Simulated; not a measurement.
# Fe2MoTi, HSE06: a self-consistent calculation at fixed positions

Program: an electronic-structure code (development build), plane waves with its own PAW datasets. The cell is a known structure type with other elements put in, then strained and with its atoms displaced. It was generated, and needn't be a real material.

## Input

Lengths are in Å, energies in eV and positions fractional. Keys for the starting density, mixing and convergence are left out.

```yaml
crystal:
  lattice:
    - [0.022631, 2.873271, 2.876403]
    - [2.940982, 0.027137, 2.871897]
    - [2.917783, 2.845566, 0.050336]
  atoms:
    - { symbol: Fe, position: [0.24441, 0.251869, 0.252022] }
    - { symbol: Fe, position: [0.747242, 0.741737, 0.74919] }
    - { symbol: Mo, position: [0.984942, 0.000823, 0.005157] }
    - { symbol: Ti, position: [0.492911, 0.504213, 0.500237] }
kpoints:
  mp_grid: { grid: [3, 3, 3], shift: [0, 0, 0] }
magnetization:
  spin_polarized: false
scf:
  occupations: { method: fermi_dirac, width: 0.0162 }
hamiltonian:
  pseudopotentials: { kind: paw }
  xc: hse06
basis:
  ecutwfc: 420
```

## Result

The hybrid ran on the mesh above. Its free energy and density were then corrected to a 5×5×6 mesh, by adding the change that a PBE run showed between the two meshes.

- Free energy: -16412.4718 eV per cell, -4103.1179 eV per atom (its zero depends on the PAW datasets)
- Valence electrons: 58
- k-points at the start of the run: 14
- Spin: not polarised

Electrons near each atom are the smooth valence density's integral over a sphere (radii in Å: Fe 1.40, Mo 1.40, Ti 1.40). The spheres may overlap, only waves up to 11 Å⁻¹ are summed, and the values aren't ionic charges.

| Atom | Electrons |
|---|---|
| Fe 1 | 16.47 |
| Fe 2 | 16.48 |
| Mo 3 | 13.14 |
| Ti 4 | 11.55 |

Long-wave Fourier components of the smooth valence density, as its integral over the cell times exp(-iG·r), in electrons:

| h k l | d, Å | Re | Im |
|---|---|---|---|
| 1 1 1 | 3.353 | 1.41 | 0.39 |
| 1 0 0 | 3.319 | 0.80 | 0.46 |
| 0 1 0 | 3.310 | -0.16 | 0.15 |
| 0 0 1 | 3.275 | 0.37 | -0.26 |
| 0 1 1 | 2.918 | -7.97 | -0.86 |
| 1 1 0 | 2.848 | -7.99 | -0.25 |
| 1 0 1 | 2.845 | -8.01 | 0.26 |
| 1 2 1 | 2.055 | 26.4 | 1.25 |
| 1 -1 0 | 2.038 | 26.2 | 0.89 |
| 1 1 2 | 2.037 | 26.2 | 0.84 |
| 2 1 1 | 2.033 | 26.1 | 2.12 |
| 1 0 -1 | 2.022 | 26.0 | 1.28 |
| 0 1 -1 | 1.994 | 25.6 | 0.40 |
| 1 2 2 | 1.762 | -1.71 | 0.04 |

This state isn't known to be the ground state.
